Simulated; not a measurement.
# Cs2FeF6Hg, r2SCAN: a self-consistent calculation at fixed positions

Program: an electronic-structure code (development build), plane waves with its own PAW datasets. The cell is a known structure type with other elements put in, then strained and with its atoms displaced. It was generated, and needn't be a real material.

## Input

Lengths are in Å, energies in eV and positions fractional. Keys for the starting density, mixing and convergence are left out.

```yaml
crystal:
  lattice:
    - [0.153787, 4.547364, 4.347107]
    - [4.265386, 0.195292, 4.305603]
    - [4.26622, 4.506693, 0.194458]
  atoms:
    - { symbol: Cs, position: [0.262688, 0.249814, 0.248931] }
    - { symbol: Cs, position: [0.756767, 0.741949, 0.742942] }
    - { symbol: Fe, position: [0.98372, 0.998541, 0.005673] }
    - { symbol: F, position: [0.784812, 0.217281, 0.222086] }
    - { symbol: F, position: [0.223543, 0.774926, 0.229513] }
    - { symbol: F, position: [0.221654, 0.776087, 0.780583] }
    - { symbol: F, position: [0.771149, 0.218858, 0.778999] }
    - { symbol: F, position: [0.23289, 0.221766, 0.771721] }
    - { symbol: F, position: [0.777437, 0.774445, 0.220105] }
    - { symbol: Hg, position: [0.506952, 0.501573, 0.499939] }
kpoints:
  mp_grid: { grid: [4, 4, 4], shift: [0.0, 0.5, 0.0] }
magnetization:
  spin_polarized: false
scf:
  occupations: { method: gaussian, width: 0.0952 }
  lower_state_search: "off"
hamiltonian:
  pseudopotentials: { kind: paw }
  xc: r2scan
basis:
  ecutwfc: 500
```

## Result

- Free energy: -34548.7102 eV per cell, -3454.8710 eV per atom (its zero depends on the PAW datasets)
- Energy extrapolated to zero smearing: -34548.6876 eV per cell
- Valence electrons: 96
- k-points at the start of the run: 32
- Spin: not polarised

Electrons near each atom are the smooth valence density's integral over a sphere (radii in Å: Cs 1.40, Fe 1.40, F 0.96, Hg 1.40). The spheres may overlap, only waves up to 11 Å⁻¹ are summed, and the values aren't ionic charges.

| Atom | Electrons |
|---|---|
| Cs 1 | 6.73 |
| Cs 2 | 6.73 |
| Fe 3 | 16.65 |
| F 4 | 6.77 |
| F 5 | 6.72 |
| F 6 | 6.76 |
| F 7 | 6.74 |
| F 8 | 6.72 |
| F 9 | 6.78 |
| Hg 10 | 18.36 |

Long-wave Fourier components of the smooth valence density, as its integral over the cell times exp(-iG·r), in electrons:

| h k l | d, Å | Re | Im |
|---|---|---|---|
| 1 1 1 | 5.148 | 3.73 | 1.88 |
| 1 0 0 | 4.905 | 3.37 | 1.98 |
| 0 1 0 | 4.853 | 3.87 | 0.39 |
| 0 0 1 | 4.847 | 3.61 | -0.50 |
| 1 0 1 | 4.422 | 31.7 | 0.25 |
| 1 1 0 | 4.223 | 31.5 | 1.69 |
| 0 1 1 | 4.185 | 31.9 | -0.76 |
| 2 1 1 | 3.139 | 20.3 | 0.05 |
| 1 1 2 | 3.093 | 20.5 | 0.59 |
| 1 2 1 | 3.026 | 20.1 | 0.28 |
| 1 -1 0 | 2.989 | 19.9 | 0.08 |
| 0 1 -1 | 2.975 | 19.7 | 0.36 |
| 1 0 -1 | 2.922 | 19.3 | 1.71 |
| 2 1 2 | 2.719 | -2.83 | 2.60 |

This state isn't known to be the ground state.
